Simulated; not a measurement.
# Ba2Hg4Cl2Sb2, r2SCAN: a self-consistent calculation at fixed positions

Program: an electronic-structure code (development build), plane waves with its own PAW datasets. The cell is a known structure type with other elements put in, then strained and with its atoms displaced. It was generated, and needn't be a real material.

## Input

Lengths are in Å, energies in eV and positions fractional. Keys for the starting density, mixing and convergence are left out.

```yaml
crystal:
  lattice:
    - [6.503087, 0.016307, 0.032486]
    - [3.23371, -7.141482, -0.018975]
    - [-0.030625, -0.030359, -6.226137]
  atoms:
    - { symbol: Ba, position: [0.863988, 0.25511, 0.756527] }
    - { symbol: Ba, position: [0.117145, 0.732271, 0.24462] }
    - { symbol: Hg, position: [0.291783, 0.002155, 0.996895] }
    - { symbol: Hg, position: [0.702378, 0.014825, 0.49096] }
    - { symbol: Hg, position: [0.711254, 0.998441, 0.017095] }
    - { symbol: Hg, position: [0.2834, 0.004421, 0.501142] }
    - { symbol: Cl, position: [0.244261, 0.516197, 0.751777] }
    - { symbol: Cl, position: [0.750139, 0.490432, 0.25047] }
    - { symbol: Sb, position: [0.560838, 0.865654, 0.750163] }
    - { symbol: Sb, position: [0.42372, 0.143019, 0.240442] }
kpoints:
  mp_grid: { grid: [3, 3, 3], shift: [0.0, 0.5, 0.0] }
magnetization:
  spin_polarized: false
scf:
  occupations: { method: fermi_dirac }
  lower_state_search: "off"
hamiltonian:
  pseudopotentials: { kind: paw }
  xc: r2scan
basis:
  ecutwfc: 500
```

## Result

- Free energy: -82397.3896 eV per cell, -8239.7390 eV per atom (its zero depends on the PAW datasets)
- Energy extrapolated to zero smearing: -82397.3168 eV per cell
- Valence electrons: 144
- k-points at the start of the run: 14
- Spin: not polarised

Electrons near each atom are the smooth valence density's integral over a sphere (radii in Å: Ba 1.40, Hg 1.40, Cl 1.28, Sb 1.40). The spheres may overlap, only waves up to 11 Å⁻¹ are summed, and the values aren't ionic charges.

| Atom | Electrons |
|---|---|
| Ba 1 | 7.40 |
| Ba 2 | 7.38 |
| Hg 3 | 19.39 |
| Hg 4 | 19.25 |
| Hg 5 | 19.33 |
| Hg 6 | 19.26 |
| Cl 7 | 6.17 |
| Cl 8 | 6.17 |
| Sb 9 | 14.15 |
| Sb 10 | 14.37 |

Long-wave Fourier components of the smooth valence density, as its integral over the cell times exp(-iG·r), in electrons:

| h k l | d, Å | Re | Im |
|---|---|---|---|
| 0 1 0 | 7.149 | 76.3 | -2.52 |
| 0 0 1 | 6.226 | 1.32 | -2.39 |
| 1 0 0 | 5.930 | -30.3 | -0.82 |
| 1 1 0 | 5.908 | -29.5 | 0.68 |
| 0 1 1 | 4.718 | -6.68 | 0.10 |
| 0 1 -1 | 4.673 | 7.47 | 2.54 |
| 1 0 -1 | 4.322 | 3.85 | 0.23 |
| 1 1 -1 | 4.296 | -12.0 | -1.27 |
| 1 1 1 | 4.275 | 8.76 | 1.79 |
| 1 0 1 | 4.266 | -4.29 | -0.17 |
| 1 -1 0 | 3.853 | -29.1 | -1.41 |
| 1 2 0 | 3.835 | -27.7 | -0.46 |
| 0 2 0 | 3.575 | 53.0 | -4.41 |
| 1 -1 -1 | 3.297 | 29.9 | 1.57 |

This state isn't known to be the ground state.
